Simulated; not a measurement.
# LiBa2OsS6, r2SCAN: a self-consistent calculation at fixed positions

Program: an electronic-structure code (development build), plane waves with its own PAW datasets. The cell is a known structure type with other elements put in, at an estimated volume. It was generated, and needn't be a real material.

## Input

Lengths are in Å, energies in eV and positions fractional. Keys for the starting density, mixing and convergence are left out.

```yaml
crystal:
  lattice:
    - [0.0, 4.650733, 4.650733]
    - [4.650733, 0.0, 4.650733]
    - [4.650733, 4.650733, 0.0]
  atoms:
    - { symbol: Li, position: [0.5, 0.5, 0.5] }
    - { symbol: Ba, position: [0.25, 0.25, 0.25] }
    - { symbol: Ba, position: [0.75, 0.75, 0.75] }
    - { symbol: Os, position: [0.0, 0.0, 0.0] }
    - { symbol: S, position: [0.767, 0.233, 0.233] }
    - { symbol: S, position: [0.233, 0.767, 0.233] }
    - { symbol: S, position: [0.233, 0.767, 0.767] }
    - { symbol: S, position: [0.767, 0.233, 0.767] }
    - { symbol: S, position: [0.233, 0.233, 0.767] }
    - { symbol: S, position: [0.767, 0.767, 0.233] }
kpoints:
  mp_grid: { grid: [4, 4, 4], shift: [0.0, 0.0, 0.0] }
magnetization:
  spin_polarized: false
scf:
  occupations: { method: fermi_dirac }
  lower_state_search: "off"
hamiltonian:
  pseudopotentials: { kind: paw }
  xc: r2scan
basis:
  ecutwfc: 500
```

## Result

- Free energy: -28975.5366 eV per cell, -2897.5537 eV per atom (its zero depends on the PAW datasets)
- Energy extrapolated to zero smearing: -28975.4093 eV per cell
- Valence electrons: 75
- k-points at the start of the run: 8
- Spin: not polarised

Electrons near each atom are the smooth valence density's integral over a sphere (radii in Å: Li 1.40, Ba 1.40, Os 1.40, S 1.32). The spheres may overlap, only waves up to 11 Å⁻¹ are summed, and the values aren't ionic charges.

| Atom | Electrons |
|---|---|
| Li 1 | 2.91 |
| Ba 2 | 7.36 |
| Ba 3 | 7.36 |
| Os 4 | 15.99 |
| S 5 | 5.58 |
| S 6 | 5.58 |
| S 7 | 5.58 |
| S 8 | 5.58 |
| S 9 | 5.58 |
| S 10 | 5.58 |

Long-wave Fourier components of the smooth valence density, as its integral over the cell times exp(-iG·r), in electrons:

| h k l | d, Å | Re | Im |
|---|---|---|---|
| 0 0 1 | 5.370 | 13.6 | 0.00 |
| 0 1 0 | 5.370 | 13.6 | 0.00 |
| 1 0 0 | 5.370 | 13.6 | 0.00 |
| 1 1 1 | 5.370 | 13.6 | 0.00 |
| 0 1 1 | 4.651 | 11.3 | 0.00 |
| 1 0 1 | 4.651 | 11.3 | 0.00 |
| 1 1 0 | 4.651 | 11.3 | 0.00 |
| 1 2 1 | 3.289 | 13.7 | 0.00 |
| 2 1 1 | 3.289 | 13.7 | 0.00 |
| 0 1 -1 | 3.289 | 13.7 | 0.00 |
| 1 0 -1 | 3.289 | 13.7 | 0.00 |
| 1 1 2 | 3.289 | 13.7 | 0.00 |
| 1 -1 0 | 3.289 | 13.7 | 0.00 |
| 0 1 2 | 2.804 | 6.20 | 0.00 |

This state isn't known to be the ground state.
